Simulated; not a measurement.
# O4Bi2IEr, r2SCAN: a self-consistent calculation at fixed positions

Program: an electronic-structure code (development build), plane waves with its own PAW datasets. The cell matches entry 1521899 of the Crystallography Open Database, at 0.999 times its volume per atom.

## Input

Lengths are in Å, energies in eV and positions fractional. Keys for the starting density, mixing and convergence are left out.

```yaml
crystal:
  lattice:
    - [3.88851203, 0.0, 0.0]
    - [0.0, 3.88851203, 0.0]
    - [0.0, 0.0, 9.55132763]
  atoms:
    - { symbol: O, position: [0.0, 0.5, 0.1395] }
    - { symbol: O, position: [0.5, 0.0, 0.1395] }
    - { symbol: O, position: [0.0, 0.5, 0.8605] }
    - { symbol: O, position: [0.5, 0.0, 0.8605] }
    - { symbol: Bi, position: [0.5, 0.5, 0.258] }
    - { symbol: Bi, position: [0.5, 0.5, 0.742] }
    - { symbol: I, position: [0.0, 0.0, 0.5] }
    - { symbol: Er, position: [0.0, 0.0, 0.0] }
kpoints:
  mp_grid: { grid: [5, 5, 2], shift: [0.0, 0.0, 0.0] }
magnetization:
  spin_polarized: false
scf:
  occupations: { method: fermi_dirac, width: 0.0199 }
  lower_state_search: standard
hamiltonian:
  pseudopotentials: { kind: paw }
  xc: r2scan
basis:
  ecutwfc: 500
```

## Result

- Free energy: -46726.0395 eV per cell, -5840.7549 eV per atom (its zero depends on the PAW datasets)
- Energy extrapolated to zero smearing: -46726.0263 eV per cell
- Valence electrons: 93
- k-points at the start of the run: 26 (the crystal's symmetry wasn't imposed)
- Spin: not polarised

Electrons near each atom are the smooth valence density's integral over a sphere (radii in Å: O 0.95, Bi 1.40, I 1.40, Er 1.40). The spheres may overlap, only waves up to 11 Å⁻¹ are summed, and the values aren't ionic charges.

| Atom | Electrons |
|---|---|
| O 1 | 5.71 |
| O 2 | 5.72 |
| O 3 | 5.71 |
| O 4 | 5.72 |
| Bi 5 | 12.69 |
| Bi 6 | 12.69 |
| I 7 | 15.15 |
| Er 8 | 19.98 |

Long-wave Fourier components of the smooth valence density, as its integral over the cell times exp(-iG·r), in electrons:

| h k l | d, Å | Re | Im |
|---|---|---|---|
| 0 0 1 | 9.551 | 18.4 | 0.00 |
| 0 0 2 | 4.776 | 5.64 | 0.00 |
| 0 1 0 | 3.889 | 9.43 | 0.00 |
| 1 0 0 | 3.889 | 9.42 | 0.00 |
| 0 1 1 | 3.602 | 5.48 | 0.00 |
| 0 1 -1 | 3.602 | 5.48 | 0.00 |
| 1 0 1 | 3.602 | 5.47 | 0.00 |
| 1 0 -1 | 3.602 | 5.47 | 0.00 |
| 0 0 3 | 3.184 | -9.47 | 0.00 |
| 0 1 2 | 3.015 | 40.4 | 0.00 |
| 0 1 -2 | 3.015 | 40.4 | 0.00 |
| 1 0 2 | 3.015 | 40.4 | 0.00 |
| 1 0 -2 | 3.015 | 40.4 | 0.00 |
| 1 1 0 | 2.750 | 20.1 | 0.00 |

This state isn't known to be the ground state.
